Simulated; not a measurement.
# CoAg, a composed functional: a self-consistent calculation at fixed positions

Program: an electronic-structure code (development build), plane waves with its own PAW datasets. The cell is a known structure type with other elements put in, at an estimated volume. It was generated, and needn't be a real material.

## Input

Lengths are in Å, energies in eV and positions fractional. Keys for the starting density, mixing and convergence are left out.

```yaml
crystal:
  lattice:
    - [0.0, 2.442923, 2.442923]
    - [2.442923, 0.0, 2.442923]
    - [2.442923, 2.442923, 0.0]
  atoms:
    - { symbol: Co, position: [0.0, 0.0, 0.0] }
    - { symbol: Ag, position: [0.5, 0.5, 0.5] }
kpoints:
  mp_grid: { grid: [6, 6, 6], shift: [0.0, 0.0, 0.0] }
magnetization:
  spin_polarized: false
scf:
  occupations: { method: fermi_dirac }
  lower_state_search: "off"
hamiltonian:
  pseudopotentials: { kind: paw }
  xc: { exchange: { b88: 0.11, slater: 0.89 }, correlation: pbe }
basis:
  ecutwfc: 420
```

## Result

- Free energy: -12469.5513 eV per cell, -6234.7757 eV per atom (its zero depends on the PAW datasets)
- Energy extrapolated to zero smearing: -12469.4607 eV per cell
- Valence electrons: 36
- k-points at the start of the run: 16
- Spin: not polarised

Electrons near each atom are the smooth valence density's integral over a sphere (radii in Å: Co 1.39, Ag 1.40). The spheres may overlap, only waves up to 11 Å⁻¹ are summed, and the values aren't ionic charges.

| Atom | Electrons |
|---|---|
| Co 1 | 16.72 |
| Ag 2 | 18.46 |

Long-wave Fourier components of the smooth valence density, as its integral over the cell times exp(-iG·r), in electrons:

| h k l | d, Å | Re | Im |
|---|---|---|---|
| 0 0 1 | 2.821 | 0.18 | 0.00 |
| 0 1 0 | 2.821 | 0.18 | 0.00 |
| 1 0 0 | 2.821 | 0.18 | 0.00 |
| 1 1 1 | 2.821 | 0.18 | 0.00 |
| 0 1 1 | 2.443 | 21.6 | 0.00 |
| 1 0 1 | 2.443 | 21.6 | 0.00 |
| 1 1 0 | 2.443 | 21.6 | 0.00 |
| 0 1 -1 | 1.727 | 15.0 | 0.00 |
| 1 0 -1 | 1.727 | 15.0 | 0.00 |
| 1 1 2 | 1.727 | 15.0 | 0.00 |
| 1 -1 0 | 1.727 | 15.0 | 0.00 |
| 1 2 1 | 1.727 | 15.0 | 0.00 |
| 2 1 1 | 1.727 | 15.0 | 0.00 |
| 0 1 2 | 1.473 | 2.13 | 0.00 |

This state isn't known to be the ground state.
